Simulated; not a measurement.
# Sb2Fe2, HSE06: a self-consistent calculation at fixed positions

Program: an electronic-structure code (development build), plane waves with its own PAW datasets. The cell is a known structure type with other elements put in, at an estimated volume. It was generated, and needn't be a real material.

## Input

Lengths are in Å, energies in eV and positions fractional. Keys for the starting density, mixing and convergence are left out.

```yaml
crystal:
  lattice:
    - [4.069188, 0.0, 0.0]
    - [-2.034594, 3.524023, 0.0]
    - [0.0, 0.0, 5.643221]
  atoms:
    - { symbol: Sb, position: [0.3333, 0.6667, 0.25], spin: 0.0 }
    - { symbol: Sb, position: [0.6666, 0.3333, 0.75], spin: 0.0 }
    - { symbol: Fe, position: [0.0, 0.0, 0.0], spin: 4.0 }
    - { symbol: Fe, position: [0.0, 0.0, 0.5], spin: 4.0 }
kpoints:
  mp_grid: { grid: [5, 5, 3], shift: [0, 0, 0] }
magnetization:
  spin_polarized: true
scf:
  occupations: { method: gaussian, width: 0.0517 }
hamiltonian:
  pseudopotentials: { kind: paw }
  xc: hse06
basis:
  ecutwfc: 420
```

## Result

- Free energy: -21935.3996 eV per cell, -5483.8499 eV per atom (its zero depends on the PAW datasets)
- Energy extrapolated to zero smearing: -21935.3990 eV per cell
- Valence electrons: 62
- k-points at the start of the run: 18
- Spin: collinear
- Total spin moment of the cell: about 5.8 μB

Electrons near each atom are the smooth valence density's integral over a sphere (radii in Å: Sb 1.40, Fe 1.40). The spheres may overlap, only waves up to 11 Å⁻¹ are summed, and the values aren't ionic charges. The spin moments are the program's own, from other spheres that don't overlap.

| Atom | Electrons | Spin moment, μB |
|---|---|---|
| Sb 1 | 13.20 | -0.14 |
| Sb 2 | 13.20 | -0.14 |
| Fe 3 | 15.39 | 3.18 |
| Fe 4 | 15.39 | 3.18 |

Long-wave Fourier components of the smooth valence density, as its integral over the cell times exp(-iG·r), in electrons:

| h k l | d, Å | Re | Im |
|---|---|---|---|
| 0 1 0 | 3.524 | 14.7 | 0.00 |
| 1 0 0 | 3.524 | 14.6 | 0.00 |
| 1 -1 0 | 3.524 | 14.7 | 0.00 |
| 0 1 1 | 2.989 | 15.3 | 0.00 |
| 0 1 -1 | 2.989 | -15.4 | 0.00 |
| 1 0 1 | 2.989 | -15.3 | 0.00 |
| 1 0 -1 | 2.989 | 15.3 | 0.00 |
| 1 -1 1 | 2.989 | 15.4 | 0.00 |
| 1 -1 -1 | 2.989 | -15.3 | 0.00 |
| 0 0 2 | 2.822 | 5.04 | 0.00 |
| 0 1 2 | 2.203 | 24.7 | 0.00 |
| 0 1 -2 | 2.203 | 24.9 | 0.00 |
| 1 0 2 | 2.203 | 24.8 | 0.00 |
| 1 0 -2 | 2.203 | 24.8 | 0.00 |

This state isn't known to be the ground state.
